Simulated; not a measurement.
# GaF4EuB6, r2SCAN: a self-consistent calculation at fixed positions

Program: an electronic-structure code (development build), plane waves with its own PAW datasets. The cell is a stack of two films. It was generated, and needn't be a real material.

## Input

Lengths are in Å, energies in eV and positions fractional. Keys for the starting density, mixing and convergence are left out.

```yaml
crystal:
  lattice:
    - [4.298171, -0.021936, -0.047048]
    - [0.782342, -4.25286, -0.056478]
    - [-0.094233, 0.099456, 8.846013]
  atoms:
    - { symbol: Ga, position: [0.366293, 0.461912, 0.083398] }
    - { symbol: F, position: [0.530946, 0.319579, 0.249921] }
    - { symbol: F, position: [0.021739, 0.457824, 0.084516] }
    - { symbol: F, position: [0.04246, 0.801726, 0.398226] }
    - { symbol: F, position: [0.342087, 0.809791, 0.089327] }
    - { symbol: Eu, position: [0.014544, 0.527505, 0.811457] }
    - { symbol: B, position: [0.552123, 0.042192, 0.902619] }
    - { symbol: B, position: [0.538497, 0.733273, 0.601836] }
    - { symbol: B, position: [0.539313, 0.022359, 0.722786] }
    - { symbol: B, position: [0.547813, 0.330345, 0.601614] }
    - { symbol: B, position: [0.245927, 0.030258, 0.598823] }
    - { symbol: B, position: [0.834988, 0.014735, 0.602794] }
kpoints:
  mp_grid: { grid: [4, 4, 2], shift: [0.0, 0.5, 0.5] }
magnetization:
  spin_polarized: false
scf:
  occupations: { method: fermi_dirac }
  lower_state_search: standard
hamiltonian:
  pseudopotentials: { kind: paw }
  xc: r2scan
basis:
  ecutwfc: 500
```

## Result

- Free energy: -16732.5324 eV per cell, -1394.3777 eV per atom (its zero depends on the PAW datasets)
- Energy extrapolated to zero smearing: -16732.4826 eV per cell
- Valence electrons: 76
- k-points at the start of the run: 16
- Spin: not polarised

Electrons near each atom are the smooth valence density's integral over a sphere (radii in Å: Ga 1.40, F 0.96, Eu 1.40, B 1.15). The spheres may overlap, only waves up to 11 Å⁻¹ are summed, and the values aren't ionic charges.

| Atom | Electrons |
|---|---|
| Ga 1 | 16.74 |
| F 2 | 6.78 |
| F 3 | 7.03 |
| F 4 | 6.53 |
| F 5 | 6.99 |
| Eu 6 | 14.67 |
| B 7 | 2.63 |
| B 8 | 3.29 |
| B 9 | 3.91 |
| B 10 | 3.14 |
| B 11 | 3.18 |
| B 12 | 3.20 |

Long-wave Fourier components of the smooth valence density, as its integral over the cell times exp(-iG·r), in electrons:

| h k l | d, Å | Re | Im |
|---|---|---|---|
| 0 0 1 | 8.843 | 15.5 | 0.77 |
| 0 0 2 | 4.421 | -1.70 | -12.1 |
| 0 1 0 | 4.248 | -19.8 | 2.67 |
| 1 0 0 | 4.223 | 1.22 | -13.3 |
| 0 1 -1 | 3.863 | -16.1 | -4.64 |
| 1 0 -1 | 3.836 | 3.93 | -21.5 |
| 0 1 1 | 3.796 | -20.4 | -0.81 |
| 1 0 1 | 3.785 | -9.77 | 0.07 |
| 1 1 0 | 3.319 | -2.50 | 15.9 |
| 1 1 -1 | 3.139 | -11.9 | 17.4 |
| 0 1 -2 | 3.098 | 7.55 | 1.41 |
| 1 0 -2 | 3.080 | 7.21 | -23.1 |
| 1 1 1 | 3.076 | -0.83 | -15.1 |
| 0 1 2 | 3.030 | -1.67 | 9.92 |

This state isn't known to be the ground state.
